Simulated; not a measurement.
# O2Bi2F2Ca2, a composed functional: a self-consistent calculation at fixed positions

Program: an electronic-structure code (development build), plane waves with its own PAW datasets. The cell is disordered. It was generated, and needn't be a real material.

## Input

Lengths are in Å, energies in eV and positions fractional. Keys for the starting density, mixing and convergence are left out.

```yaml
crystal:
  lattice:
    - [6.591257, 0.491643, 0.679091]
    - [0.335683, 4.797354, -0.082273]
    - [1.24937, -0.197447, 7.231445]
  atoms:
    - { symbol: O, position: [0.382425, 0.705467, 0.840651] }
    - { symbol: O, position: [0.200849, 0.110685, 0.978982] }
    - { symbol: Bi, position: [0.14596, 0.045085, 0.499187] }
    - { symbol: Bi, position: [0.976581, 0.657122, 0.071291] }
    - { symbol: F, position: [0.284819, 0.349355, 0.193574] }
    - { symbol: F, position: [0.783022, 0.907231, 0.467163] }
    - { symbol: Ca, position: [0.675985, 0.196142, 0.887412] }
    - { symbol: Ca, position: [0.556391, 0.454802, 0.43617] }
kpoints:
  mp_grid: { grid: [3, 4, 3], shift: [0.5, 0.0, 0.0] }
magnetization:
  spin_polarized: false
scf:
  occupations: { method: fermi_dirac }
  lower_state_search: "off"
hamiltonian:
  pseudopotentials: { kind: paw }
  xc: { exchange: r2scan, correlation: pbe }
basis:
  ecutwfc: 500
```

## Result

- Free energy: -31211.4242 eV per cell, -3901.4280 eV per atom (its zero depends on the PAW datasets)
- Energy extrapolated to zero smearing: -31211.3063 eV per cell
- Valence electrons: 76
- k-points at the start of the run: 19
- Spin: not polarised

Electrons near each atom are the smooth valence density's integral over a sphere (radii in Å: O 0.95, Bi 1.40, F 0.96, Ca 1.40). The spheres may overlap, only waves up to 11 Å⁻¹ are summed, and the values aren't ionic charges.

| Atom | Electrons |
|---|---|
| O 1 | 5.34 |
| O 2 | 5.28 |
| Bi 3 | 12.57 |
| Bi 4 | 12.51 |
| F 5 | 6.63 |
| F 6 | 6.66 |
| Ca 7 | 8.16 |
| Ca 8 | 8.17 |

Long-wave Fourier components of the smooth valence density, as its integral over the cell times exp(-iG·r), in electrons:

| h k l | d, Å | Re | Im |
|---|---|---|---|
| 0 0 1 | 7.055 | 1.95 | -5.51 |
| 1 0 0 | 6.324 | 6.16 | -7.43 |
| 1 0 1 | 5.524 | 1.40 | -8.77 |
| 0 1 0 | 4.749 | 4.21 | -2.49 |
| 1 0 -1 | 4.173 | 7.56 | 3.06 |
| 1 1 0 | 4.117 | 4.38 | 5.26 |
| 0 1 -1 | 4.080 | -9.63 | -6.35 |
| 0 1 1 | 3.813 | -10.7 | 9.10 |
| 1 1 1 | 3.750 | -2.27 | 20.0 |
| 1 -1 0 | 3.542 | 14.0 | -9.55 |
| 0 0 2 | 3.527 | 23.7 | 7.84 |
| 1 0 2 | 3.520 | 3.91 | -12.9 |
| 1 -1 1 | 3.469 | -23.9 | -14.2 |
| 1 1 -1 | 3.389 | -17.4 | -1.91 |

This state isn't known to be the ground state.
